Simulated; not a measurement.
# Sr2Ag2Sn2, PBE: a self-consistent calculation at fixed positions

Program: an electronic-structure code (development build), plane waves with its own PAW datasets. The cell is a known structure type with other elements put in, then strained and with its atoms displaced. It was generated, and needn't be a real material.

## Input

Lengths are in Å, energies in eV and positions fractional. Keys for the starting density, mixing and convergence are left out.

```yaml
crystal:
  lattice:
    - [4.821687, 0.023687, 0.055064]
    - [-2.390329, 4.167894, -0.016393]
    - [0.095764, 0.022369, 8.475657]
  atoms:
    - { symbol: Sr, position: [0.0582, 0.057719, 0.00249] }
    - { symbol: Sr, position: [0.96075, 0.966488, 0.502328] }
    - { symbol: Ag, position: [0.353818, 0.660192, 0.247415] }
    - { symbol: Ag, position: [0.657638, 0.330939, 0.721601] }
    - { symbol: Sn, position: [0.398318, 0.675628, 0.744936] }
    - { symbol: Sn, position: [0.744226, 0.363155, 0.263508] }
kpoints:
  mp_grid: { grid: [4, 4, 2], shift: [0.5, 0.0, 0.0] }
magnetization:
  spin_polarized: false
scf:
  occupations: { method: fermi_dirac }
  lower_state_search: "off"
hamiltonian:
  pseudopotentials: { kind: paw }
  xc: pbe
basis:
  ecutwfc: 420
```

## Result

- Free energy: -34320.0929 eV per cell, -5720.0155 eV per atom (its zero depends on the PAW datasets)
- Energy extrapolated to zero smearing: -34320.0159 eV per cell
- Valence electrons: 86
- k-points at the start of the run: 16
- Spin: not polarised

Electrons near each atom are the smooth valence density's integral over a sphere (radii in Å: Sr 1.40, Ag 1.40, Sn 1.40). The spheres may overlap, only waves up to 11 Å⁻¹ are summed, and the values aren't ionic charges.

| Atom | Electrons |
|---|---|
| Sr 1 | 8.00 |
| Sr 2 | 8.06 |
| Ag 3 | 18.12 |
| Ag 4 | 18.14 |
| Sn 5 | 12.35 |
| Sn 6 | 12.34 |

Long-wave Fourier components of the smooth valence density, as its integral over the cell times exp(-iG·r), in electrons:

| h k l | d, Å | Re | Im |
|---|---|---|---|
| 0 0 1 | 8.474 | -4.43 | -0.28 |
| 0 0 2 | 4.237 | -37.5 | -5.14 |
| 1 0 0 | 4.194 | -14.2 | 4.09 |
| 0 1 0 | 4.179 | -14.9 | 0.05 |
| 1 -1 0 | 4.159 | -9.03 | 4.16 |
| 1 0 1 | 3.792 | -6.77 | -13.0 |
| 1 -1 1 | 3.759 | 11.9 | 6.38 |
| 0 1 1 | 3.756 | 10.2 | 2.27 |
| 0 1 -1 | 3.741 | -7.16 | -3.18 |
| 1 0 -1 | 3.726 | 9.39 | -0.02 |
| 1 -1 -1 | 3.708 | -8.37 | -1.28 |
| 1 0 2 | 3.014 | 31.5 | -0.78 |
| 1 -1 2 | 2.993 | 24.2 | -2.78 |
| 0 1 2 | 2.983 | 28.0 | -0.76 |

This state isn't known to be the ground state.
